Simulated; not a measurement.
# Ru3Zr3Si3, BLYP with spin-orbit coupling: a self-consistent calculation at fixed positions

Program: an electronic-structure code (development build), plane waves with its own PAW datasets. The cell matches entry 1527597 of the Crystallography Open Database, at 0.971 times its volume per atom.

## Input

Lengths are in Å, energies in eV and positions fractional. Keys for the starting density, mixing and convergence are left out.

```yaml
crystal:
  lattice:
    - [3.308994, 5.731345, 0.0]
    - [-3.308994, 5.731345, 0.0]
    - [0.0, 0.0, 3.635547]
  atoms:
    - { symbol: Ru, position: [0.248, 0.752, 0.0] }
    - { symbol: Ru, position: [0.752, 0.0, 0.0] }
    - { symbol: Ru, position: [0.0, 0.248, 0.0] }
    - { symbol: Zr, position: [0.58, 0.42, 0.5] }
    - { symbol: Zr, position: [0.42, 0.0, 0.5] }
    - { symbol: Zr, position: [0.0, 0.58, 0.5] }
    - { symbol: Si, position: [0.0, 0.0, 0.5] }
    - { symbol: Si, position: [0.3333, 0.3334, 0.0] }
    - { symbol: Si, position: [0.6667, 0.6666, 0.0] }
kpoints:
  mp_grid: { grid: [3, 3, 5], shift: [0.0, 0.0, 0.0] }
magnetization:
  noncollinear: true
  spin_orbit: true
scf:
  occupations: { method: fermi_dirac }
hamiltonian:
  pseudopotentials: { kind: paw_fr }
  xc: blyp
basis:
  ecutwfc: 420
```

## Result

- Free energy: -32199.1359 eV per cell, -3577.6818 eV per atom (its zero depends on the PAW datasets)
- Energy extrapolated to zero smearing: -32199.0538 eV per cell
- Valence electrons: 96
- k-points at the start of the run: 12
- Spin: spinor wavefunctions, with every site's spin moment under 0.01 μB

Electrons near each atom are the smooth valence density's integral over a sphere (radii in Å: Ru 1.40, Zr 1.40, Si 1.40). The spheres may overlap, only waves up to 11 Å⁻¹ are summed, and the values aren't ionic charges.

| Atom | Electrons |
|---|---|
| Ru 1 | 15.47 |
| Ru 2 | 15.46 |
| Ru 3 | 15.47 |
| Zr 4 | 10.24 |
| Zr 5 | 10.24 |
| Zr 6 | 10.24 |
| Si 7 | 4.14 |
| Si 8 | 3.98 |
| Si 9 | 3.98 |

Long-wave Fourier components of the smooth valence density, as its integral over the cell times exp(-iG·r), in electrons:

| h k l | d, Å | Re | Im |
|---|---|---|---|
| 0 1 0 | 5.731 | 6.87 | 0.00 |
| 1 0 0 | 5.731 | 6.87 | 0.00 |
| 1 1 0 | 5.731 | 6.87 | 0.00 |
| 0 0 1 | 3.635 | 13.8 | 0.00 |
| 1 -1 0 | 3.309 | -14.0 | 8.90 |
| 1 2 0 | 3.309 | -14.0 | 8.90 |
| 2 1 0 | 3.309 | -14.0 | -8.90 |
| 0 1 1 | 3.070 | 12.3 | 0.00 |
| 0 1 -1 | 3.070 | 12.3 | 0.00 |
| 1 0 1 | 3.070 | 12.3 | 0.00 |
| 1 0 -1 | 3.070 | 12.3 | 0.00 |
| 1 1 1 | 3.070 | 12.3 | 0.00 |
| 1 1 -1 | 3.070 | 12.3 | 0.00 |
| 0 2 0 | 2.866 | 2.25 | 0.00 |

This state isn't known to be the ground state.
